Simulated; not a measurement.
# Eu2F4, PBE +U: a self-consistent calculation at fixed positions

Program: an electronic-structure code (development build), plane waves with its own PAW datasets. The cell is a known structure type with other elements put in, at an estimated volume. It was generated, and needn't be a real material.

## Input

Lengths are in Å, energies in eV and positions fractional. Keys for the starting density, mixing and convergence are left out.

```yaml
crystal:
  lattice:
    - [3.01580578, 3.01580578, 0.0]
    - [-3.01580578, 3.01580578, 0.0]
    - [0.0, 0.0, 6.03161155]
  atoms:
    - { symbol: Eu, position: [0.0, 0.0, 0.0], spin: 7.0 }
    - { symbol: Eu, position: [0.5, 0.5, 0.5], spin: -7.0 }
    - { symbol: F, position: [0.5, 0.0, 0.25] }
    - { symbol: F, position: [0.0, 0.5, 0.75] }
    - { symbol: F, position: [0.5, 0.0, 0.75] }
    - { symbol: F, position: [0.0, 0.5, 0.25] }
kpoints:
  mp_grid: { grid: [4, 4, 3], shift: [0.5, 0.5, 0.0] }
magnetization:
  spin_polarized: true
scf:
  occupations: { method: fermi_dirac, width: 0.0646 }
hamiltonian:
  pseudopotentials: { kind: paw }
  xc: pbe
  hubbard:
    projectors: all-electron-ortho-atomic
    sites: [{ species: Eu, l: f, u_eff: 6.23 }]
basis:
  ecutwfc: 420
```

## Result

- Free energy: -20777.5790 eV per cell, -3462.9298 eV per atom (its zero depends on the PAW datasets)
- Energy extrapolated to zero smearing: -20777.5790 eV per cell
- Valence electrons: 62
- k-points at the start of the run: 6
- Spin: collinear
- Total spin moment of the cell: about 0.0 μB

Electrons near each atom are the smooth valence density's integral over a sphere (radii in Å: Eu 1.40, F 0.96). The spheres may overlap, only waves up to 11 Å⁻¹ are summed, and the values aren't ionic charges. The spin moments are the program's own, from other spheres that don't overlap.

| Atom | Electrons | Spin moment, μB |
|---|---|---|
| Eu 1 | 14.80 | 6.82 |
| Eu 2 | 14.80 | -6.82 |
| F 3 | 6.70 | 0.00 |
| F 4 | 6.70 | 0.00 |
| F 5 | 6.70 | 0.00 |
| F 6 | 6.70 | 0.00 |

Long-wave Fourier components of the smooth valence density, as its integral over the cell times exp(-iG·r), in electrons:

| h k l | d, Å | Re | Im |
|---|---|---|---|
| 0 1 1 | 3.482 | 22.2 | 0.00 |
| 0 1 -1 | 3.482 | 22.2 | 0.00 |
| 1 0 1 | 3.482 | 22.2 | 0.00 |
| 1 0 -1 | 3.482 | 22.2 | 0.00 |
| 1 1 0 | 3.016 | -2.48 | 0.00 |
| 1 -1 0 | 3.016 | -2.48 | 0.00 |
| 0 0 2 | 3.016 | -2.48 | 0.00 |
| 0 2 0 | 2.132 | 30.6 | 0.00 |
| 2 0 0 | 2.132 | 30.6 | 0.00 |
| 1 1 2 | 2.132 | 30.6 | 0.00 |
| 1 1 -2 | 2.132 | 30.6 | 0.00 |
| 1 -1 2 | 2.132 | 30.6 | 0.00 |
| 1 -1 -2 | 2.132 | 30.6 | 0.00 |
| 1 2 1 | 1.819 | 10.3 | 0.00 |

This state isn't known to be the ground state.
